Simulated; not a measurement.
# ZnF6V, a composed functional: a self-consistent calculation at fixed positions

Program: an electronic-structure code (development build), plane waves with its own PAW datasets. The cell is a known structure type with other elements put in, at an estimated volume. It was generated, and needn't be a real material.

## Input

Lengths are in Å, energies in eV and positions fractional. Keys for the starting density, mixing and convergence are left out.

```yaml
crystal:
  lattice:
    - [4.98385055, 0.0, 0.0]
    - [-2.49192528, 4.31614219, 0.0]
    - [-2.49192528, 1.43871373, 4.39558216]
  atoms:
    - { symbol: Zn, position: [0.5, 0.5, 0.5] }
    - { symbol: F, position: [0.421, 0.981, 0.249] }
    - { symbol: F, position: [0.019, 0.191, 0.249] }
    - { symbol: F, position: [0.809, 0.579, 0.249] }
    - { symbol: F, position: [0.579, 0.019, 0.751] }
    - { symbol: F, position: [0.981, 0.809, 0.751] }
    - { symbol: F, position: [0.191, 0.421, 0.751] }
    - { symbol: V, position: [0.0, 0.0, 0.0] }
kpoints:
  mp_grid: { grid: [5, 5, 4], shift: [0.5, 0.5, 0.0] }
magnetization:
  spin_polarized: false
scf:
  occupations: { method: cold, width: 0.2159 }
  lower_state_search: "off"
hamiltonian:
  pseudopotentials: { kind: paw }
  xc:
    exchange: { pbe: { weight: 1.0, kappa: 1.262, mu: 0.153 } }
    correlation: pbe
basis:
  ecutwfc: 420
```

## Result

- Free energy: -11003.2799 eV per cell, -1375.4100 eV per atom (its zero depends on the PAW datasets)
- Energy extrapolated to zero smearing: -11003.2388 eV per cell
- Valence electrons: 67
- k-points at the start of the run: 51
- Spin: not polarised

Electrons near each atom are the smooth valence density's integral over a sphere (radii in Å: Zn 1.40, F 0.96, V 1.40). The spheres may overlap, only waves up to 11 Å⁻¹ are summed, and the values aren't ionic charges.

| Atom | Electrons |
|---|---|
| Zn 1 | 10.69 |
| F 2 | 6.67 |
| F 3 | 6.67 |
| F 4 | 6.67 |
| F 5 | 6.67 |
| F 6 | 6.67 |
| F 7 | 6.67 |
| V 8 | 13.29 |

Long-wave Fourier components of the smooth valence density, as its integral over the cell times exp(-iG·r), in electrons:

| h k l | d, Å | Re | Im |
|---|---|---|---|
| 0 0 1 | 4.396 | 0.53 | 0.00 |
| 1 0 0 | 4.102 | 6.09 | 0.00 |
| 0 1 0 | 4.102 | 6.09 | 0.00 |
| 1 -1 -1 | 4.102 | 6.09 | 0.00 |
| 0 1 1 | 3.611 | 14.1 | 0.00 |
| 1 0 -1 | 3.611 | 14.1 | 0.00 |
| 1 -1 0 | 3.611 | 14.1 | 0.00 |
| 1 0 1 | 2.620 | 18.5 | 0.00 |
| 0 1 -1 | 2.620 | 18.5 | 0.00 |
| 1 -1 -2 | 2.620 | 18.5 | 0.00 |
| 1 1 0 | 2.492 | 1.67 | 0.00 |
| 1 -2 -1 | 2.492 | 1.67 | 0.00 |
| 2 -1 -1 | 2.492 | 1.67 | 0.00 |
| 0 1 2 | 2.251 | -5.00 | 0.00 |

This state isn't known to be the ground state.
